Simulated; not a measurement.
# Mn3Rh3As3, a composed functional: a self-consistent calculation at fixed positions

Program: an electronic-structure code (development build), plane waves with its own PAW datasets. The cell is strained, with displaced atoms. It was generated, and needn't be a real material.

## Input

Lengths are in Å, energies in eV and positions fractional. Keys for the starting density, mixing and convergence are left out.

```yaml
crystal:
  lattice:
    - [6.487874, -0.016798, -0.00146]
    - [-3.258485, 5.65014, 0.01066]
    - [-0.000837, 0.006569, 3.739402]
  atoms:
    - { symbol: Mn, position: [0.577284, 0.012855, 0.486506] }
    - { symbol: Mn, position: [0.458469, 0.395988, 0.496721] }
    - { symbol: Mn, position: [0.966372, 0.568294, 0.558237] }
    - { symbol: Rh, position: [0.24828, 0.99926, 0.99462] }
    - { symbol: Rh, position: [0.775045, 0.756857, 0.898001] }
    - { symbol: Rh, position: [0.990547, 0.236536, 0.984624] }
    - { symbol: As, position: [0.99523, 0.053333, 0.479895] }
    - { symbol: As, position: [0.36441, 0.62462, 0.02578] }
    - { symbol: As, position: [0.645476, 0.358091, 0.950904] }
kpoints:
  mp_grid: { grid: [3, 3, 5], shift: [0.5, 0.5, 0.0] }
magnetization:
  spin_polarized: false
scf:
  occupations: { method: gaussian, width: 0.0794 }
  lower_state_search: "off"
hamiltonian:
  pseudopotentials: { kind: paw }
  xc: { exchange: { rpw86: 0.36, pbe: 0.64 }, correlation: lyp }
basis:
  ecutwfc: 420
```

## Result

- Free energy: -45570.3322 eV per cell, -5063.3702 eV per atom (its zero depends on the PAW datasets)
- Energy extrapolated to zero smearing: -45570.3037 eV per cell
- Valence electrons: 141
- k-points at the start of the run: 23
- Spin: not polarised

Electrons near each atom are the smooth valence density's integral over a sphere (radii in Å: Mn 1.40, Rh 1.40, As 1.40). The spheres may overlap, only waves up to 11 Å⁻¹ are summed, and the values aren't ionic charges.

| Atom | Electrons |
|---|---|
| Mn 1 | 14.24 |
| Mn 2 | 14.80 |
| Mn 3 | 14.36 |
| Rh 4 | 16.31 |
| Rh 5 | 16.70 |
| Rh 6 | 16.73 |
| As 7 | 14.91 |
| As 8 | 14.23 |
| As 9 | 14.82 |

Long-wave Fourier components of the smooth valence density, as the integral over the cell of the density times exp(-iG·r), in electrons:

| h k l | d, Å | Re | Im |
|---|---|---|---|
| 0 1 0 | 5.642 | 2.06 | -8.82 |
| 1 -1 0 | 5.637 | 12.9 | -4.55 |
| 1 0 0 | 5.612 | 1.96 | 7.20 |
| 0 0 1 | 3.739 | 11.5 | 12.3 |
| 1 -2 0 | 3.261 | 2.75 | 5.33 |
| 1 1 0 | 3.247 | 8.59 | -6.34 |
| 2 -1 0 | 3.244 | 7.81 | 8.99 |
| 0 1 1 | 3.122 | -7.90 | -1.50 |
| 1 -1 -1 | 3.119 | -3.33 | -0.54 |
| 1 0 1 | 3.114 | -10.7 | -1.42 |
| 1 -1 1 | 3.113 | 12.3 | 4.13 |
| 0 1 -1 | 3.112 | 0.46 | 9.55 |
| 1 0 -1 | 3.110 | 10.1 | -10.9 |
| 0 2 0 | 2.821 | 14.6 | -6.50 |

This state isn't known to be the ground state. Spin polarisation was switched off, and a magnetic state may lie much lower.
